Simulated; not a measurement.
# Yb8P4, revPBE: a self-consistent calculation at fixed positions

Program: an electronic-structure code (development build), plane waves with its own PAW datasets. The cell is a known structure type with other elements put in, at an estimated volume. It was generated, and needn't be a real material.

## Input

Lengths are in Å, energies in eV and positions fractional. Keys for the starting density, mixing and convergence are left out.

```yaml
crystal:
  lattice:
    - [7.249512, 0.0, 0.0]
    - [0.0, 4.677313, 0.0]
    - [0.0, 0.0, 8.674724]
  atoms:
    - { symbol: Yb, position: [0.0196, 0.25, 0.6863] }
    - { symbol: Yb, position: [0.4804, 0.75, 0.1863] }
    - { symbol: Yb, position: [0.5196, 0.25, 0.8137] }
    - { symbol: Yb, position: [0.9804, 0.75, 0.3137] }
    - { symbol: P, position: [0.247, 0.25, 0.404] }
    - { symbol: P, position: [0.253, 0.75, 0.904] }
    - { symbol: P, position: [0.747, 0.25, 0.096] }
    - { symbol: P, position: [0.753, 0.75, 0.596] }
    - { symbol: Yb, position: [0.1545, 0.25, 0.0791] }
    - { symbol: Yb, position: [0.3455, 0.75, 0.5791] }
    - { symbol: Yb, position: [0.6545, 0.25, 0.4209] }
    - { symbol: Yb, position: [0.8455, 0.75, 0.9209] }
kpoints:
  mp_grid: { grid: [3, 4, 2], shift: [0.5, 0.0, 0.5] }
magnetization:
  spin_polarized: false
scf:
  occupations: { method: fermi_dirac, width: 0.0417 }
  lower_state_search: "off"
hamiltonian:
  pseudopotentials: { kind: paw }
  xc: revpbe
basis:
  ecutwfc: 420
```

## Result

- Free energy: -113470.4556 eV per cell, -9455.8713 eV per atom (its zero depends on the PAW datasets)
- Energy extrapolated to zero smearing: -113470.4167 eV per cell
- Valence electrons: 212
- k-points at the start of the run: 6
- Spin: not polarised

Electrons near each atom are the smooth valence density's integral over a sphere (radii in Å: Yb 1.40, P 1.39). The spheres may overlap, only waves up to 11 Å⁻¹ are summed, and the values aren't ionic charges.

| Atom | Electrons |
|---|---|
| Yb 1 | 22.06 |
| Yb 2 | 22.06 |
| Yb 3 | 22.06 |
| Yb 4 | 22.06 |
| P 5 | 4.47 |
| P 6 | 4.47 |
| P 7 | 4.47 |
| P 8 | 4.47 |
| Yb 9 | 22.14 |
| Yb 10 | 22.14 |
| Yb 11 | 22.14 |
| Yb 12 | 22.14 |

Long-wave Fourier components of the smooth valence density, as its integral over the cell times exp(-iG·r), in electrons:

| h k l | d, Å | Re | Im |
|---|---|---|---|
| 1 0 1 | 5.563 | 9.04 | 0.00 |
| 1 0 -1 | 5.563 | 9.04 | 0.00 |
| 0 0 2 | 4.337 | -7.13 | 0.00 |
| 0 1 1 | 4.117 | 27.2 | 0.00 |
| 0 1 -1 | 4.117 | -27.2 | 0.00 |
| 1 0 2 | 3.722 | -47.3 | 0.00 |
| 1 0 -2 | 3.722 | 47.3 | 0.00 |
| 2 0 0 | 3.625 | 33.8 | 0.00 |
| 1 1 1 | 3.580 | -40.5 | 0.00 |
| 1 1 -1 | 3.580 | -40.5 | 0.00 |
| 1 -1 1 | 3.580 | 40.5 | 0.00 |
| 1 -1 -1 | 3.580 | 40.5 | 0.00 |
| 2 0 1 | 3.345 | -15.7 | 0.00 |
| 2 0 -1 | 3.345 | 15.7 | 0.00 |

This state isn't known to be the ground state.
